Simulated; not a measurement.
# F6YCs2Cu, a composed functional: a self-consistent calculation at fixed positions

Program: an electronic-structure code (development build), plane waves with its own PAW datasets. The cell is a known structure type with other elements put in, at an estimated volume. It was generated, and needn't be a real material.

## Input

Lengths are in Å, energies in eV and positions fractional. Keys for the starting density, mixing and convergence are left out.

```yaml
crystal:
  lattice:
    - [0.0, 4.416202, 4.416202]
    - [4.416202, 0.0, 4.416202]
    - [4.416202, 4.416202, 0.0]
  atoms:
    - { symbol: F, position: [0.75, 0.25, 0.25] }
    - { symbol: F, position: [0.25, 0.75, 0.25] }
    - { symbol: F, position: [0.25, 0.75, 0.75] }
    - { symbol: F, position: [0.75, 0.25, 0.75] }
    - { symbol: F, position: [0.25, 0.25, 0.75] }
    - { symbol: F, position: [0.75, 0.75, 0.25] }
    - { symbol: "Y", position: [0.0, 0.0, 0.0] }
    - { symbol: Cs, position: [0.25, 0.25, 0.25] }
    - { symbol: Cs, position: [0.75, 0.75, 0.75] }
    - { symbol: Cu, position: [0.5, 0.5, 0.5] }
kpoints:
  mp_grid: { grid: [2, 2, 2], shift: [0, 0, 0] }
magnetization:
  spin_polarized: false
scf:
  occupations: { method: fermi_dirac, width: 0.0252 }
hamiltonian:
  pseudopotentials: { kind: paw }
  xc:
    exchange: pbe
    correlation: pbe
    exx: { coeff: 0.103, omega: 0.259 }
basis:
  ecutwfc: 420
```

## Result

The hybrid ran on the mesh above. Its free energy and density were then corrected to a 4×4×4 mesh, by adding the change that a PBE run showed between the two meshes.

- Free energy: -26681.9987 eV per cell, -2668.1999 eV per atom (its zero depends on the PAW datasets)
- Valence electrons: 90
- k-points at the start of the run: 3
- Spin: not polarised

Electrons near each atom are the smooth valence density's integral over a sphere (radii in Å: F 0.96, Y 1.40, Cs 1.40, Cu 1.40). The spheres may overlap, only waves up to 11 Å⁻¹ are summed, and the values aren't ionic charges.

| Atom | Electrons |
|---|---|
| F 1 | 6.72 |
| F 2 | 6.72 |
| F 3 | 6.72 |
| F 4 | 6.72 |
| F 5 | 6.72 |
| F 6 | 6.72 |
| Y 7 | 9.00 |
| Cs 8 | 6.72 |
| Cs 9 | 6.72 |
| Cu 10 | 18.26 |

Long-wave Fourier components of the smooth valence density, as its integral over the cell times exp(-iG·r), in electrons:

| h k l | d, Å | Re | Im |
|---|---|---|---|
| 0 0 1 | 5.099 | -9.20 | 0.00 |
| 0 1 0 | 5.099 | -9.20 | 0.00 |
| 1 0 0 | 5.099 | -9.20 | 0.00 |
| 1 1 1 | 5.099 | -9.20 | 0.00 |
| 0 1 1 | 4.416 | 26.2 | 0.00 |
| 1 0 1 | 4.416 | 26.2 | 0.00 |
| 1 1 0 | 4.416 | 26.2 | 0.00 |
| 0 1 -1 | 3.123 | 15.6 | 0.00 |
| 1 0 -1 | 3.123 | 15.6 | 0.00 |
| 1 1 2 | 3.123 | 15.6 | 0.00 |
| 1 2 1 | 3.123 | 15.6 | 0.00 |
| 1 -1 0 | 3.123 | 15.6 | 0.00 |
| 2 1 1 | 3.123 | 15.6 | 0.00 |
| 0 1 2 | 2.663 | -9.31 | 0.00 |

This state isn't known to be the ground state.
